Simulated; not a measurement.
# RuIn, PBE: a self-consistent calculation at fixed positions

Program: an electronic-structure code (development build), plane waves with its own PAW datasets. The system is an isolated atom, molecule or cluster in a periodic box.

## Input

Lengths are in Å, energies in eV and positions fractional. Keys for the starting density, mixing and convergence are left out.

```yaml
crystal:
  lattice:
    - [8.607932, 0.0, 0.0]
    - [0.0, 8.787019, 0.0]
    - [0.0, 0.0, 11.195491]
  atoms:
    - { symbol: Ru, position: [0.19613, 0.063336, 0.965482] }
    - { symbol: In, position: [0.117274, 0.253866, 0.147822] }
kpoints:
  mp_grid: { grid: [1, 1, 1], shift: [0.0, 0.0, 0.0] }
magnetization:
  spin_polarized: false
scf:
  occupations: { method: fermi_dirac }
  lower_state_search: "off"
hamiltonian:
  pseudopotentials: { kind: paw }
  xc: pbe
basis:
  ecutwfc: 420
```

## Result

- Free energy: -11468.8361 eV per cell, -5734.4181 eV per atom (its zero depends on the PAW datasets)
- Energy extrapolated to zero smearing: -11468.5843 eV per cell
- Valence electrons: 29
- k-points at the start of the run: 1
- Spin: not polarised

Electrons near each atom are the smooth valence density's integral over a sphere (radii in Å: Ru 1.40, In 1.40). The spheres may overlap, only waves up to 11 Å⁻¹ are summed, and the values aren't ionic charges.

| Atom | Electrons |
|---|---|
| Ru 1 | 14.68 |
| In 2 | 11.31 |

Long-wave Fourier components of the smooth valence density, as its integral over the cell times exp(-iG·r), in electrons:

| h k l | d, Å | Re | Im |
|---|---|---|---|
| 0 0 1 | 11.195 | 22.4 | -6.59 |
| 0 1 0 | 8.787 | 13.5 | -17.8 |
| 1 0 0 | 8.608 | 13.8 | -22.1 |
| 0 1 1 | 6.912 | 4.88 | -9.30 |
| 0 1 -1 | 6.912 | 20.8 | -15.4 |
| 1 0 1 | 6.824 | 6.48 | -23.6 |
| 1 0 -1 | 6.824 | 13.0 | -12.1 |
| 1 1 0 | 6.149 | -8.53 | -22.1 |
| 1 -1 0 | 6.149 | 16.7 | -1.96 |
| 0 0 2 | 5.598 | 9.41 | -4.64 |
| 1 1 1 | 5.390 | -8.51 | -12.1 |
| 1 1 -1 | 5.390 | -1.89 | -23.6 |
| 1 -1 1 | 5.390 | 21.7 | -8.58 |
| 1 -1 -1 | 5.390 | 4.57 | -1.31 |

This state isn't known to be the ground state.
